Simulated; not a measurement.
# Ir4V4, r2SCAN: a self-consistent calculation at fixed positions

Program: an electronic-structure code (development build), plane waves with its own PAW datasets. The cell is a crystal's, with a point defect. It was generated, and needn't be a real material.

## Input

Lengths are in Å, energies in eV and positions fractional. Keys for the starting density, mixing and convergence are left out.

```yaml
crystal:
  lattice:
    - [3.950441, -0.005159, -0.04429]
    - [-0.046442, 4.072526, 3.68408]
    - [-0.036123, -3.963621, 3.567241]
  atoms:
    - { symbol: Ir, position: [0.487099, 0.735494, 0.227688] }
    - { symbol: Ir, position: [0.489362, 0.247483, 0.763603] }
    - { symbol: V, position: [0.985714, 0.010692, 0.980176] }
    - { symbol: Ir, position: [0.00407, 0.495256, 0.515495] }
    - { symbol: Ir, position: [0.013739, 0.494902, 0.977046] }
    - { symbol: V, position: [0.99553, 0.008614, 0.52368] }
    - { symbol: V, position: [0.491876, 0.250217, 0.248792] }
    - { symbol: V, position: [0.516016, 0.731488, 0.772519] }
kpoints:
  mp_grid: { grid: [5, 4, 4], shift: [0.0, 0.5, 0.0] }
magnetization:
  spin_polarized: false
scf:
  occupations: { method: fermi_dirac }
  lower_state_search: "off"
hamiltonian:
  pseudopotentials: { kind: paw }
  xc: r2scan
basis:
  ecutwfc: 500
```

## Result

- Free energy: -59465.4461 eV per cell, -7433.1808 eV per atom (its zero depends on the PAW datasets)
- Energy extrapolated to zero smearing: -59465.3167 eV per cell
- Valence electrons: 120
- k-points at the start of the run: 40
- Spin: not polarised

Electrons near each atom are the smooth valence density's integral over a sphere (radii in Å: Ir 1.40, V 1.40). The spheres may overlap, only waves up to 11 Å⁻¹ are summed, and the values aren't ionic charges.

| Atom | Electrons |
|---|---|
| Ir 1 | 16.12 |
| Ir 2 | 16.33 |
| V 3 | 12.44 |
| Ir 4 | 16.18 |
| Ir 5 | 16.39 |
| V 6 | 12.32 |
| V 7 | 12.30 |
| V 8 | 12.54 |

Long-wave Fourier components of the smooth valence density, as the integral over the cell of the density times exp(-iG·r), in electrons:

| h k l | d, Å | Re | Im |
|---|---|---|---|
| 0 1 0 | 5.462 | -8.67 | -2.35 |
| 0 0 1 | 5.304 | 4.83 | 6.42 |
| 0 1 -1 | 4.017 | -5.48 | 1.92 |
| 1 0 0 | 3.950 | 0.04 | -1.55 |
| 0 1 1 | 3.624 | 4.57 | 1.70 |
| 1 -1 0 | 3.229 | -0.81 | 3.80 |
| 1 0 -1 | 3.191 | -2.33 | -5.12 |
| 1 1 0 | 3.173 | -3.03 | 0.60 |
| 1 0 1 | 3.145 | -5.16 | 4.77 |
| 1 -1 1 | 2.819 | 2.90 | 4.35 |
| 1 1 -1 | 2.813 | 2.98 | 1.27 |
| 0 2 0 | 2.731 | 0.26 | -4.48 |
| 1 -1 -1 | 2.701 | -1.84 | 1.05 |
| 0 0 2 | 2.652 | -0.35 | 1.52 |

This state isn't known to be the ground state.
